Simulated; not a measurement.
# Sr4In2Ta2O12P, a composed functional: a self-consistent calculation at fixed positions

Program: an electronic-structure code (development build), plane waves with its own PAW datasets. The cell is a crystal's, with a point defect. It was generated, and needn't be a real material.

## Input

Lengths are in Å, energies in eV and positions fractional. Keys for the starting density, mixing and convergence are left out.

```yaml
crystal:
  lattice:
    - [2.846677, 2.846354, 4.231052]
    - [5.826688, -5.913436, 0.071039]
    - [2.871818, 2.958882, -4.319554]
  atoms:
    - { symbol: Sr, position: [0.49582, 0.247261, 0.009575] }
    - { symbol: Sr, position: [0.002025, 0.760238, 0.495366] }
    - { symbol: Sr, position: [0.993159, 0.248924, 0.493341] }
    - { symbol: Sr, position: [0.504732, 0.752315, 0.988552] }
    - { symbol: In, position: [0.008169, 0.00659, 0.010665] }
    - { symbol: In, position: [0.506687, 0.500896, 0.504539] }
    - { symbol: Ta, position: [0.500056, 0.995261, 0.490155] }
    - { symbol: Ta, position: [0.994243, 0.498019, 0.002723] }
    - { symbol: O, position: [0.286444, 0.020774, 0.758026] }
    - { symbol: O, position: [0.771344, 0.520254, 0.267132] }
    - { symbol: O, position: [0.23544, 0.486551, 0.734653] }
    - { symbol: O, position: [0.730883, 0.976354, 0.241016] }
    - { symbol: O, position: [0.200621, 0.018285, 0.276129] }
    - { symbol: O, position: [0.733587, 0.518804, 0.775594] }
    - { symbol: O, position: [0.52024, 0.245773, 0.452482] }
    - { symbol: O, position: [0.021007, 0.750711, 0.943634] }
    - { symbol: O, position: [0.272723, 0.485585, 0.212085] }
    - { symbol: O, position: [0.777751, 0.984402, 0.723179] }
    - { symbol: O, position: [0.979496, 0.257952, 0.056586] }
    - { symbol: O, position: [0.470623, 0.756527, 0.546471] }
    - { symbol: P, position: [0.835441, 0.137232, 0.810798] }
kpoints:
  mp_grid: { grid: [3, 2, 3], shift: [0.5, 0.0, 0.5] }
magnetization:
  spin_polarized: false
scf:
  occupations: { method: fermi_dirac, width: 0.0293 }
  lower_state_search: "off"
hamiltonian:
  pseudopotentials: { kind: paw }
  xc: { exchange: { b88: 0.63, slater: 0.37 }, correlation: lyp }
basis:
  ecutwfc: 420
```

## Result

- Free energy: -52190.5753 eV per cell, -2485.2655 eV per atom (its zero depends on the PAW datasets)
- Energy extrapolated to zero smearing: -52190.5647 eV per cell
- Valence electrons: 169
- k-points at the start of the run: 10
- Spin: not polarised

Electrons near each atom are the smooth valence density's integral over a sphere (radii in Å: Sr 1.40, In 1.40, Ta 1.40, O 0.95, P 1.39). The spheres may overlap, only waves up to 11 Å⁻¹ are summed, and the values aren't ionic charges.

| Atom | Electrons |
|---|---|
| Sr 1 | 8.16 |
| Sr 2 | 7.99 |
| Sr 3 | 8.24 |
| Sr 4 | 7.98 |
| In 5 | 12.67 |
| In 6 | 11.79 |
| Ta 7 | 11.42 |
| Ta 8 | 11.43 |
| O 9 | 5.64 |
| O 10 | 5.65 |
| O 11 | 5.63 |
| O 12 | 5.67 |
| O 13 | 5.75 |
| O 14 | 5.72 |
| O 15 | 5.66 |
| O 16 | 5.65 |
| O 17 | 5.68 |
| O 18 | 6.16 |
| O 19 | 5.79 |
| O 20 | 5.69 |
| P 21 | 8.25 |

Long-wave Fourier components of the smooth valence density, as the integral over the cell of the density times exp(-iG·r), in electrons:

| h k l | d, Å | Re | Im |
|---|---|---|---|
| 0 1 0 | 8.300 | 3.70 | -3.27 |
| 0 0 1 | 5.963 | 1.05 | 1.99 |
| 1 0 0 | 5.833 | 2.63 | 3.66 |
| 0 1 -1 | 4.893 | 4.19 | -2.47 |
| 0 1 1 | 4.794 | -6.13 | -1.13 |
| 1 1 0 | 4.773 | 3.37 | -1.25 |
| 1 -1 0 | 4.772 | 2.49 | 2.83 |
| 1 0 -1 | 4.274 | 31.2 | 0.91 |
| 0 2 0 | 4.150 | 29.9 | -2.52 |
| 1 0 1 | 4.073 | 28.9 | -0.74 |
| 1 1 -1 | 3.824 | -0.08 | -1.84 |
| 1 -1 -1 | 3.776 | 2.05 | 3.09 |
| 1 -1 1 | 3.678 | -1.94 | -0.94 |
| 1 1 1 | 3.636 | -0.86 | 2.24 |

This state isn't known to be the ground state.
